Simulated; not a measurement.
# Tl4Pd2Sr2, PBE: a self-consistent calculation at fixed positions

Program: an electronic-structure code (development build), plane waves with its own PAW datasets. The cell is strained, with displaced atoms. It was generated, and needn't be a real material.

## Input

Lengths are in Å, energies in eV and positions fractional. Keys for the starting density, mixing and convergence are left out.

```yaml
crystal:
  lattice:
    - [4.512835, -0.070135, -0.002049]
    - [2.342276, -5.559735, -0.04487]
    - [0.003714, -0.064908, -8.216514]
  atoms:
    - { symbol: Tl, position: [0.156276, 0.703162, 0.452953] }
    - { symbol: Tl, position: [0.909373, 0.298766, 0.948898] }
    - { symbol: Tl, position: [0.86888, 0.316997, 0.560115] }
    - { symbol: Tl, position: [0.172143, 0.72646, 0.044977] }
    - { symbol: Pd, position: [0.247442, 0.439093, 0.749372] }
    - { symbol: Pd, position: [0.725682, 0.558592, 0.253247] }
    - { symbol: Sr, position: [0.464737, 0.102773, 0.239351] }
    - { symbol: Sr, position: [0.580249, 0.850707, 0.751183] }
kpoints:
  mp_grid: { grid: [4, 3, 3], shift: [0.5, 0.0, 0.5] }
magnetization:
  spin_polarized: false
scf:
  occupations: { method: fermi_dirac }
  lower_state_search: "off"
hamiltonian:
  pseudopotentials: { kind: paw }
  xc: pbe
basis:
  ecutwfc: 420
```

## Result

- Free energy: -66813.7359 eV per cell, -8351.7170 eV per atom (its zero depends on the PAW datasets)
- Energy extrapolated to zero smearing: -66813.6818 eV per cell
- Valence electrons: 108
- k-points at the start of the run: 18
- Spin: not polarised

Electrons near each atom are the smooth valence density's integral over a sphere (radii in Å: Tl 1.40, Pd 1.40, Sr 1.40). The spheres may overlap, only waves up to 11 Å⁻¹ are summed, and the values aren't ionic charges.

| Atom | Electrons |
|---|---|
| Tl 1 | 11.36 |
| Tl 2 | 11.40 |
| Tl 3 | 11.39 |
| Tl 4 | 11.36 |
| Pd 5 | 17.38 |
| Pd 6 | 17.26 |
| Sr 7 | 8.04 |
| Sr 8 | 8.06 |

Long-wave Fourier components of the smooth valence density, as its integral over the cell times exp(-iG·r), in electrons:

| h k l | d, Å | Re | Im |
|---|---|---|---|
| 0 0 1 | 8.216 | 0.51 | 1.36 |
| 0 1 0 | 5.522 | -31.0 | 2.21 |
| 0 1 1 | 4.617 | 15.9 | -3.03 |
| 0 1 -1 | 4.550 | -9.97 | 1.94 |
| 1 1 0 | 4.222 | -0.89 | -5.64 |
| 1 0 0 | 4.132 | 9.72 | -2.52 |
| 0 0 2 | 4.108 | -11.8 | -0.87 |
| 1 1 1 | 3.765 | -12.1 | -5.53 |
| 1 1 -1 | 3.745 | 12.2 | 2.33 |
| 1 0 -1 | 3.699 | -14.6 | -6.88 |
| 1 0 1 | 3.683 | 15.3 | 2.55 |
| 0 1 2 | 3.321 | 8.26 | -0.16 |
| 0 1 -2 | 3.271 | 10.5 | 1.35 |
| 1 1 2 | 2.954 | 26.4 | -2.20 |

This state isn't known to be the ground state.
